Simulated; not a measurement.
# LaBi, RPBE with spin-orbit coupling: a self-consistent calculation at fixed positions

Program: an electronic-structure code (development build), plane waves with its own PAW datasets. The cell is a known structure type with other elements put in, then strained and with its atoms displaced. It was generated, and needn't be a real material.

## Input

Lengths are in Å, energies in eV and positions fractional. Keys for the starting density, mixing and convergence are left out.

```yaml
crystal:
  lattice:
    - [3.997507, 0.065994, -0.049691]
    - [0.065994, 4.264207, -0.074337]
    - [-0.049691, -0.074337, 3.98457]
  atoms:
    - { symbol: La, position: [0.981444, 0.015453, 0.984643] }
    - { symbol: Bi, position: [0.489325, 0.476359, 0.516963] }
kpoints:
  mp_grid: { grid: [5, 4, 5], shift: [0.0, 0.0, 0.0] }
magnetization:
  noncollinear: true
  spin_orbit: true
scf:
  occupations: { method: fermi_dirac, width: 0.0188 }
hamiltonian:
  pseudopotentials: { kind: paw_fr }
  xc: rpbe
basis:
  ecutwfc: 420
```

## Result

- Free energy: -18720.5703 eV per cell, -9360.2852 eV per atom (its zero depends on the PAW datasets)
- Energy extrapolated to zero smearing: -18720.5692 eV per cell
- Valence electrons: 26
- k-points at the start of the run: 51
- Spin: spinor wavefunctions, with every site's spin moment under 0.01 μB

Electrons near each atom are the smooth valence density's integral over a sphere (radii in Å: La 1.40, Bi 1.40). The spheres may overlap, only waves up to 11 Å⁻¹ are summed, and the values aren't ionic charges.

| Atom | Electrons |
|---|---|
| La 1 | 8.18 |
| Bi 2 | 12.99 |

Long-wave Fourier components of the smooth valence density, as its integral over the cell times exp(-iG·r), in electrons:

| h k l | d, Å | Re | Im |
|---|---|---|---|
| 0 1 0 | 4.261 | -4.35 | -2.23 |
| 1 0 0 | 3.995 | -4.44 | 0.00 |
| 0 0 1 | 3.982 | -4.39 | 1.68 |
| 0 1 -1 | 2.962 | 11.4 | 1.21 |
| 1 1 0 | 2.961 | 11.5 | 1.74 |
| 1 -1 0 | 2.870 | 11.1 | 0.17 |
| 0 1 1 | 2.859 | 11.1 | 0.31 |
| 1 0 -1 | 2.855 | 11.0 | 1.37 |
| 1 0 1 | 2.787 | 10.6 | 0.45 |
| 1 1 -1 | 2.426 | -3.08 | -2.07 |
| 1 -1 1 | 2.336 | -3.19 | 1.76 |
| 1 1 1 | 2.329 | -3.18 | -0.32 |
| 1 -1 -1 | 2.321 | -3.19 | 0.12 |
| 0 2 0 | 2.130 | 6.34 | 1.06 |

This state isn't known to be the ground state.
